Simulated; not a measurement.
# In8Pt2Yb2, PBE: a self-consistent calculation at fixed positions

Program: an electronic-structure code (development build), plane waves with its own PAW datasets. The cell is disordered. It was generated, and needn't be a real material.

## Input

Lengths are in Å, energies in eV and positions fractional. Keys for the starting density, mixing and convergence are left out.

```yaml
crystal:
  lattice:
    - [6.42538, 0.80684, -0.748533]
    - [0.417691, 8.928482, -0.487061]
    - [0.224419, -0.070009, 5.306224]
  atoms:
    - { symbol: In, position: [0.794085, 0.157632, 0.58895] }
    - { symbol: In, position: [0.809205, 0.75226, 0.11419] }
    - { symbol: Pt, position: [0.212394, 0.195393, 0.688252] }
    - { symbol: Pt, position: [0.715874, 0.110595, 0.077209] }
    - { symbol: In, position: [0.493364, 0.695228, 0.420981] }
    - { symbol: In, position: [0.459135, 0.918203, 0.833811] }
    - { symbol: In, position: [0.142049, 0.987847, 0.191278] }
    - { symbol: In, position: [0.831626, 0.394974, 0.265418] }
    - { symbol: Yb, position: [0.041343, 0.807341, 0.642818] }
    - { symbol: Yb, position: [0.491723, 0.44432, 0.807627] }
    - { symbol: In, position: [0.98103, 0.486864, 0.813196] }
    - { symbol: In, position: [0.314997, 0.26284, 0.206325] }
kpoints:
  mp_grid: { grid: [3, 2, 4], shift: [0.5, 0.5, 0.5] }
magnetization:
  spin_polarized: false
scf:
  occupations: { method: fermi_dirac }
  lower_state_search: "off"
hamiltonian:
  pseudopotentials: { kind: paw }
  xc: pbe
basis:
  ecutwfc: 420
```

## Result

- Free energy: -97421.0236 eV per cell, -8118.4186 eV per atom (its zero depends on the PAW datasets)
- Energy extrapolated to zero smearing: -97420.8757 eV per cell
- Valence electrons: 188
- k-points at the start of the run: 12
- Spin: not polarised

Electrons near each atom are the smooth valence density's integral over a sphere (radii in Å: In 1.40, Pt 1.40, Yb 1.40). The spheres may overlap, only waves up to 11 Å⁻¹ are summed, and the values aren't ionic charges.

| Atom | Electrons |
|---|---|
| In 1 | 11.53 |
| In 2 | 11.54 |
| Pt 3 | 16.89 |
| Pt 4 | 16.94 |
| In 5 | 11.48 |
| In 6 | 11.54 |
| In 7 | 11.48 |
| In 8 | 11.49 |
| Yb 9 | 22.04 |
| Yb 10 | 22.01 |
| In 11 | 11.53 |
| In 12 | 11.49 |

Long-wave Fourier components of the smooth valence density, as its integral over the cell times exp(-iG·r), in electrons:

| h k l | d, Å | Re | Im |
|---|---|---|---|
| 0 1 0 | 8.800 | 8.11 | -13.6 |
| 1 0 0 | 6.404 | 4.00 | 3.47 |
| 1 1 0 | 5.661 | 11.1 | 4.61 |
| 0 0 1 | 5.289 | 6.90 | 24.4 |
| 1 -1 0 | 4.801 | 16.1 | -18.1 |
| 0 1 -1 | 4.644 | 2.92 | 0.18 |
| 0 1 1 | 4.430 | -2.75 | -20.7 |
| 0 2 0 | 4.400 | -12.2 | 10.3 |
| 1 0 -1 | 4.213 | -32.0 | 13.7 |
| 1 1 -1 | 4.053 | -1.30 | 3.40 |
| 1 2 0 | 3.957 | -0.64 | 9.42 |
| 1 0 1 | 3.955 | 4.41 | 10.9 |
| 1 1 1 | 3.700 | -27.6 | 16.0 |
| 1 -1 -1 | 3.589 | -10.7 | -4.92 |

This state isn't known to be the ground state.
